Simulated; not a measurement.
# Zn2P2Yb, PBE +U: a self-consistent calculation at fixed positions

Program: an electronic-structure code (development build), plane waves with its own PAW datasets. The cell is strained, with displaced atoms. It was generated, and needn't be a real material.

## Input

Lengths are in Å, energies in eV and positions fractional. Keys for the starting density, mixing and convergence are left out.

```yaml
crystal:
  lattice:
    - [2.03735, 3.787037, 0.094394]
    - [-2.05763, 3.798745, 0.006711]
    - [0.146552, 0.097563, 6.635464]
  atoms:
    - { symbol: Zn, position: [0.341097, 0.329707, 0.642155] }
    - { symbol: Zn, position: [0.672696, 0.656863, 0.360674] }
    - { symbol: P, position: [0.33833, 0.361617, 0.259589] }
    - { symbol: P, position: [0.698738, 0.653904, 0.731348] }
    - { symbol: Yb, position: [0.003352, 0.004116, 0.998788] }
kpoints:
  mp_grid: { grid: [5, 5, 3], shift: [0.0, 0.5, 0.5] }
magnetization:
  spin_polarized: false
scf:
  occupations: { method: fermi_dirac }
hamiltonian:
  pseudopotentials: { kind: paw }
  xc: pbe
  hubbard:
    projectors: all-electron-ortho-atomic
    sites: [{ species: Yb, l: f, u_eff: 7.33 }]
basis:
  ecutwfc: 420
```

## Result

- Free energy: -21947.2624 eV per cell, -4389.4525 eV per atom (its zero depends on the PAW datasets)
- Energy extrapolated to zero smearing: -21947.2589 eV per cell
- Valence electrons: 58
- k-points at the start of the run: 38
- Spin: not polarised

Electrons near each atom are the smooth valence density's integral over a sphere (radii in Å: Zn 1.40, P 1.39, Yb 1.40). The spheres may overlap, only waves up to 11 Å⁻¹ are summed, and the values aren't ionic charges.

| Atom | Electrons |
|---|---|
| Zn 1 | 11.28 |
| Zn 2 | 11.26 |
| P 3 | 4.56 |
| P 4 | 4.59 |
| Yb 5 | 22.09 |

Eigenvalues of the Hubbard occupation matrices (for one spin):

- Yb 5 4f: 0.99 0.99 0.99 1.00 1.00 1.00 1.00

Long-wave Fourier components of the smooth valence density, as its integral over the cell times exp(-iG·r), in electrons:

| h k l | d, Å | Re | Im |
|---|---|---|---|
| 0 0 1 | 6.629 | 7.18 | 0.26 |
| 1 1 0 | 3.792 | 7.06 | -0.42 |
| 0 1 0 | 3.611 | 5.57 | -0.71 |
| 1 0 0 | 3.591 | 6.72 | 0.28 |
| 1 1 1 | 3.332 | 15.0 | -1.19 |
| 0 0 2 | 3.314 | 9.68 | 0.08 |
| 1 1 -1 | 3.252 | 30.9 | -0.09 |
| 1 0 1 | 3.228 | 30.8 | -0.80 |
| 0 1 -1 | 3.205 | 14.8 | -1.15 |
| 0 1 1 | 3.138 | 31.1 | 0.31 |
| 1 0 -1 | 3.092 | 14.4 | -0.81 |
| 1 1 2 | 2.531 | 30.0 | -0.82 |
| 1 0 2 | 2.501 | 4.68 | 0.53 |
| 0 1 -2 | 2.473 | 29.6 | 0.14 |

This state isn't known to be the ground state.
